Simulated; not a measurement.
# Sn2LaNi2, a composed functional: a self-consistent calculation at fixed positions

Program: an electronic-structure code (development build), plane waves with its own PAW datasets. The cell is a known structure type with other elements put in, then strained and with its atoms displaced. It was generated, and needn't be a real material.

## Input

Lengths are in Å, energies in eV and positions fractional. Keys for the starting density, mixing and convergence are left out.

```yaml
crystal:
  lattice:
    - [0.000369, 4.416916, -0.002814]
    - [4.417174, 0.000369, 0.00087]
    - [2.207776, 2.21186, -5.054971]
  atoms:
    - { symbol: Sn, position: [0.420841, 0.427016, 0.182069], spin: 0.0 }
    - { symbol: Sn, position: [0.642575, 0.621774, 0.749535], spin: 0.0 }
    - { symbol: La, position: [0.923488, 0.973731, 0.01117], spin: 0.0 }
    - { symbol: Ni, position: [0.76294, 0.285638, 0.467644], spin: 2.0 }
    - { symbol: Ni, position: [0.274629, 0.739935, 0.52793], spin: 2.0 }
kpoints:
  mp_grid: { grid: [5, 5, 4], shift: [0, 0, 0] }
magnetization:
  spin_polarized: true
scf:
  occupations: { method: fermi_dirac }
hamiltonian:
  pseudopotentials: { kind: paw }
  xc:
    exchange: hjs_pbesol
    correlation: pbesol
    exx: { coeff: 0.168, omega: 0.282 }
basis:
  ecutwfc: 420
```

## Result

- Free energy: -29731.9370 eV per cell, -5946.3874 eV per atom (its zero depends on the PAW datasets)
- Energy extrapolated to zero smearing: -29731.8862 eV per cell
- Valence electrons: 75
- k-points at the start of the run: 51
- Spin: collinear, with every site's spin moment under 0.01 μB

Electrons near each atom are the smooth valence density's integral over a sphere (radii in Å: Sn 1.40, La 1.40, Ni 1.38). The spheres may overlap, only waves up to 11 Å⁻¹ are summed, and the values aren't ionic charges.

| Atom | Electrons |
|---|---|
| Sn 1 | 12.84 |
| Sn 2 | 12.92 |
| La 3 | 8.28 |
| Ni 4 | 17.59 |
| Ni 5 | 17.63 |

Long-wave Fourier components of the smooth valence density, as its integral over the cell times exp(-iG·r), in electrons:

| h k l | d, Å | Re | Im |
|---|---|---|---|
| 0 0 1 | 5.054 | -19.9 | 0.05 |
| 1 0 1 | 4.049 | -3.58 | 1.48 |
| 0 1 0 | 4.048 | -14.9 | 3.89 |
| 0 1 1 | 4.047 | -10.3 | -0.23 |
| 1 0 0 | 4.045 | -11.0 | 6.02 |
| 1 1 1 | 3.124 | -7.11 | 5.10 |
| 1 -1 0 | 3.123 | -6.59 | 1.57 |
| 1 0 2 | 2.680 | -1.24 | 3.46 |
| 0 1 -1 | 2.679 | 16.8 | -2.09 |
| 0 1 2 | 2.678 | 16.3 | 1.79 |
| 1 0 -1 | 2.677 | 5.00 | -0.52 |
| 1 -1 1 | 2.658 | 31.2 | 0.91 |
| 1 1 2 | 2.658 | 29.4 | -2.52 |
| 1 1 0 | 2.656 | 31.0 | -4.52 |

This state isn't known to be the ground state.
